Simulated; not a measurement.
# Eu2Sb2P2, a composed functional: a self-consistent calculation at fixed positions

Program: an electronic-structure code (development build), plane waves with its own PAW datasets. The cell is a known structure type with other elements put in, then strained and with its atoms displaced. It was generated, and needn't be a real material.

## Input

Lengths are in Å, energies in eV and positions fractional. Keys for the starting density, mixing and convergence are left out.

```yaml
crystal:
  lattice:
    - [4.181705, 0.02081, 0.031242]
    - [0.02081, 4.317592, -0.013243]
    - [0.063857, -0.027068, 8.774507]
  atoms:
    - { symbol: Eu, position: [0.241675, 0.183261, 0.660188] }
    - { symbol: Eu, position: [0.717278, 0.787477, 0.394935] }
    - { symbol: Sb, position: [0.166781, 0.236189, 0.00778] }
    - { symbol: Sb, position: [0.844616, 0.789717, 0.966822] }
    - { symbol: P, position: [0.180121, 0.241804, 0.326316] }
    - { symbol: P, position: [0.71569, 0.709107, 0.671174] }
kpoints:
  mp_grid: { grid: [4, 4, 2], shift: [0.0, 0.5, 0.0] }
magnetization:
  spin_polarized: false
scf:
  occupations: { method: fermi_dirac }
  lower_state_search: "off"
hamiltonian:
  pseudopotentials: { kind: paw }
  xc: { exchange: { b88: 0.54, slater: 0.46 }, correlation: pbesol }
basis:
  ecutwfc: 420
```

## Result

- Free energy: -31624.9950 eV per cell, -5270.8325 eV per atom (its zero depends on the PAW datasets)
- Energy extrapolated to zero smearing: -31624.1527 eV per cell
- Valence electrons: 74
- k-points at the start of the run: 16
- Spin: not polarised

Electrons near each atom are the smooth valence density's integral over a sphere (radii in Å: Eu 1.40, Sb 1.40, P 1.39). The spheres may overlap, only waves up to 11 Å⁻¹ are summed, and the values aren't ionic charges.

| Atom | Electrons |
|---|---|
| Eu 1 | 14.78 |
| Eu 2 | 14.84 |
| Sb 3 | 13.35 |
| Sb 4 | 13.33 |
| P 5 | 4.35 |
| P 6 | 4.62 |

Long-wave Fourier components of the smooth valence density, as its integral over the cell times exp(-iG·r), in electrons:

| h k l | d, Å | Re | Im |
|---|---|---|---|
| 0 0 1 | 8.774 | 2.55 | 5.78 |
| 0 0 2 | 4.387 | 16.0 | 4.27 |
| 0 1 0 | 4.317 | 11.1 | 0.29 |
| 1 0 0 | 4.181 | 10.5 | -0.48 |
| 0 1 -1 | 3.883 | -9.42 | -5.93 |
| 0 1 1 | 3.864 | 7.49 | -1.72 |
| 1 0 1 | 3.796 | 22.1 | -2.15 |
| 1 0 -1 | 3.753 | 2.24 | -4.84 |
| 0 1 -2 | 3.087 | 20.5 | 5.53 |
| 0 1 2 | 3.067 | -16.6 | 5.34 |
| 1 0 2 | 3.049 | -10.7 | 5.90 |
| 1 1 0 | 3.018 | -34.6 | -4.24 |
| 1 0 -2 | 3.005 | 26.6 | 5.37 |
| 1 -1 0 | 2.989 | 37.3 | 1.99 |

This state isn't known to be the ground state.
